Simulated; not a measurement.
# Cu2F8Na4, PBE: a self-consistent calculation at fixed positions

Program: an electronic-structure code (development build), plane waves with its own PAW datasets. The cell matches entry 7222943 of the Crystallography Open Database, at 0.982 times its volume per atom.

## Input

Lengths are in Å, energies in eV and positions fractional. Keys for the starting density, mixing and convergence are left out.

```yaml
crystal:
  lattice:
    - [3.247474, 0.0, 0.0]
    - [0.0, 9.313999, 0.0]
    - [-0.242353, 0.0, 5.573191]
  atoms:
    - { symbol: Cu, position: [0.0, 0.0, 0.0] }
    - { symbol: Cu, position: [0.0, 0.5, 0.5] }
    - { symbol: F, position: [0.5671, 0.45, 0.268] }
    - { symbol: F, position: [0.4329, 0.95, 0.232] }
    - { symbol: F, position: [0.4329, 0.55, 0.732] }
    - { symbol: F, position: [0.5671, 0.05, 0.768] }
    - { symbol: Na, position: [0.5137, 0.1825, 0.423] }
    - { symbol: Na, position: [0.4863, 0.6825, 0.077] }
    - { symbol: Na, position: [0.4863, 0.8175, 0.577] }
    - { symbol: Na, position: [0.5137, 0.3175, 0.923] }
    - { symbol: F, position: [0.0073, 0.1881, 0.1283] }
    - { symbol: F, position: [0.9927, 0.6881, 0.3717] }
    - { symbol: F, position: [0.9927, 0.8119, 0.8717] }
    - { symbol: F, position: [0.0073, 0.3119, 0.6283] }
kpoints:
  mp_grid: { grid: [6, 2, 3], shift: [0.5, 0.0, 0.5] }
magnetization:
  spin_polarized: false
scf:
  occupations: { method: fermi_dirac }
  lower_state_search: "off"
hamiltonian:
  pseudopotentials: { kind: paw }
  xc: pbe
basis:
  ecutwfc: 420
```

## Result

- Free energy: -25671.3658 eV per cell, -1833.6690 eV per atom (its zero depends on the PAW datasets)
- Energy extrapolated to zero smearing: -25671.2261 eV per cell
- Valence electrons: 130
- k-points at the start of the run: 18
- Spin: not polarised

Electrons near each atom are the smooth valence density's integral over a sphere (radii in Å: Cu 1.40, F 0.96, Na 1.40). The spheres may overlap, only waves up to 11 Å⁻¹ are summed, and the values aren't ionic charges.

| Atom | Electrons |
|---|---|
| Cu 1 | 19.07 |
| Cu 2 | 19.07 |
| F 3 | 6.70 |
| F 4 | 6.70 |
| F 5 | 6.70 |
| F 6 | 6.70 |
| Na 7 | 8.40 |
| Na 8 | 8.40 |
| Na 9 | 8.40 |
| Na 10 | 8.40 |
| F 11 | 6.73 |
| F 12 | 6.73 |
| F 13 | 6.73 |
| F 14 | 6.73 |

Long-wave Fourier components of the smooth valence density, as its integral over the cell times exp(-iG·r), in electrons:

| h k l | d, Å | Re | Im |
|---|---|---|---|
| 0 1 1 | 4.782 | 31.7 | 0.00 |
| 0 1 -1 | 4.782 | 31.7 | 0.00 |
| 0 2 0 | 4.657 | 15.4 | 0.00 |
| 0 2 1 | 3.574 | -8.05 | 0.00 |
| 0 2 -1 | 3.574 | 8.05 | 0.00 |
| 1 0 0 | 3.244 | 4.28 | 0.00 |
| 1 1 0 | 3.064 | 3.99 | 0.00 |
| 1 -1 0 | 3.064 | -3.99 | 0.00 |
| 0 0 2 | 2.787 | 21.0 | 0.00 |
| 1 1 -1 | 2.733 | 48.3 | 0.00 |
| 1 -1 -1 | 2.733 | 48.3 | 0.00 |
| 0 3 1 | 2.712 | 37.3 | 0.00 |
| 0 3 -1 | 2.712 | 37.3 | 0.00 |
| 0 1 2 | 2.670 | 1.45 | 0.00 |

This state isn't known to be the ground state.
